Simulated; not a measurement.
# Ba4Cu6Br4O7, PBEsol: a self-consistent calculation at fixed positions

Program: an electronic-structure code (development build), plane waves with its own PAW datasets. The cell is a crystal's, with a point defect. It was generated, and needn't be a real material.

## Input

Lengths are in Å, energies in eV and positions fractional. Keys for the starting density, mixing and convergence are left out.

```yaml
crystal:
  lattice:
    - [-2.858549, 2.77513, 7.273857]
    - [5.67328, -0.227681, 0.069963]
    - [-0.455362, 10.695397, -0.019117]
  atoms:
    - { symbol: Ba, position: [0.714103, 0.335309, 0.313469], spin: 0.0 }
    - { symbol: Ba, position: [0.708389, 0.349734, 0.81647], spin: 0.0 }
    - { symbol: Ba, position: [0.249952, 0.596314, 0.199458], spin: 0.0 }
    - { symbol: Ba, position: [0.292436, 0.616749, 0.662246], spin: 0.0 }
    - { symbol: Cu, position: [0.001143, 0.968942, 0.23127], spin: 1.0 }
    - { symbol: Cu, position: [0.009426, 0.98257, 0.7475], spin: 1.0 }
    - { symbol: Cu, position: [0.994473, 0.48984, 0.987869], spin: 1.0 }
    - { symbol: Cu, position: [0.985806, 0.56271, 0.523886], spin: 1.0 }
    - { symbol: Cu, position: [0.996919, 0.992683, 0.011146], spin: 1.0 }
    - { symbol: Cu, position: [0.982874, 0.973091, 0.495371], spin: 1.0 }
    - { symbol: Br, position: [0.499909, 0.243459, 0.620208], spin: 0.0 }
    - { symbol: Br, position: [0.493106, 0.230099, 0.124983], spin: 0.0 }
    - { symbol: Br, position: [0.491266, 0.766623, 0.873588], spin: 0.0 }
    - { symbol: Br, position: [0.501595, 0.76047, 0.375767], spin: 0.0 }
    - { symbol: O, position: [0.019391, 0.288767, 0.125859], spin: 0.0 }
    - { symbol: O, position: [0.9972, 0.243936, 0.635784], spin: 0.0 }
    - { symbol: O, position: [0.008482, 0.761696, 0.135022], spin: 0.0 }
    - { symbol: O, position: [0.025094, 0.771574, 0.615372], spin: 0.0 }
    - { symbol: O, position: [0.019679, 0.763496, 0.354781], spin: 0.0 }
    - { symbol: O, position: [0.991217, 0.76315, 0.886751], spin: 0.0 }
    - { symbol: O, position: [0.968485, 0.243821, 0.367974], spin: 0.0 }
kpoints:
  mp_grid: { grid: [3, 4, 2], shift: [0.5, 0.0, 0.5] }
magnetization:
  spin_polarized: true
scf:
  occupations: { method: gaussian, width: 0.0991 }
hamiltonian:
  pseudopotentials: { kind: paw }
  xc: pbesol
total_charge: -1
basis:
  ecutwfc: 420
```

## Result

- Free energy: -77852.8116 eV per cell, -3707.2767 eV per atom (its zero depends on the PAW datasets)
- Energy extrapolated to zero smearing: -77852.7987 eV per cell
- Valence electrons: 225
- k-points at the start of the run: 12
- Spin: collinear

Electrons near each atom are the smooth valence density's integral over a sphere (radii in Å: Ba 1.40, Cu 1.40, Br 1.40, O 0.95). The spheres may overlap, only waves up to 11 Å⁻¹ are summed, and the values aren't ionic charges. The spin moments are the program's own, from other spheres that don't overlap.

| Atom | Electrons | Spin moment, μB |
|---|---|---|
| Ba 1 | 7.41 | 0.00 |
| Ba 2 | 7.39 | 0.00 |
| Ba 3 | 7.47 | 0.00 |
| Ba 4 | 7.40 | 0.00 |
| Cu 5 | 20.40 | -0.02 |
| Cu 6 | 19.14 | -0.01 |
| Cu 7 | 18.57 | -0.01 |
| Cu 8 | 20.10 | 0.03 |
| Cu 9 | 19.17 | -0.02 |
| Cu 10 | 18.99 | 0.37 |
| Br 11 | 6.16 | 0.00 |
| Br 12 | 6.15 | 0.00 |
| Br 13 | 6.14 | 0.00 |
| Br 14 | 6.20 | 0.00 |
| O 15 | 5.62 | 0.01 |
| O 16 | 5.56 | 0.04 |
| O 17 | 5.98 | -0.03 |
| O 18 | 6.07 | 0.06 |
| O 19 | 5.66 | 0.05 |
| O 20 | 5.66 | -0.01 |
| O 21 | 5.55 | 0.09 |

Long-wave Fourier components of the smooth valence density, as its integral over the cell times exp(-iG·r), in electrons:

| h k l | d, Å | Re | Im |
|---|---|---|---|
| 0 0 1 | 10.029 | -3.26 | -4.05 |
| 1 0 0 | 7.312 | 118 | 1.48 |
| 1 0 1 | 7.190 | -0.19 | -6.35 |
| 0 1 0 | 5.321 | 20.0 | 17.0 |
| 1 -1 0 | 5.233 | 17.0 | -19.0 |
| 1 0 -1 | 5.133 | 0.03 | 2.59 |
| 1 -1 1 | 5.078 | 4.08 | 1.34 |
| 0 0 2 | 5.014 | 14.8 | -14.1 |
| 1 0 2 | 5.008 | 13.2 | -9.81 |
| 0 1 1 | 4.786 | -2.35 | -9.61 |
| 0 1 -1 | 4.618 | 2.36 | -2.78 |
| 1 -1 -1 | 4.298 | -2.75 | 5.08 |
| 1 -1 2 | 4.051 | -23.4 | -8.70 |
| 2 0 1 | 3.888 | -0.65 | -6.64 |

This state isn't known to be the ground state.
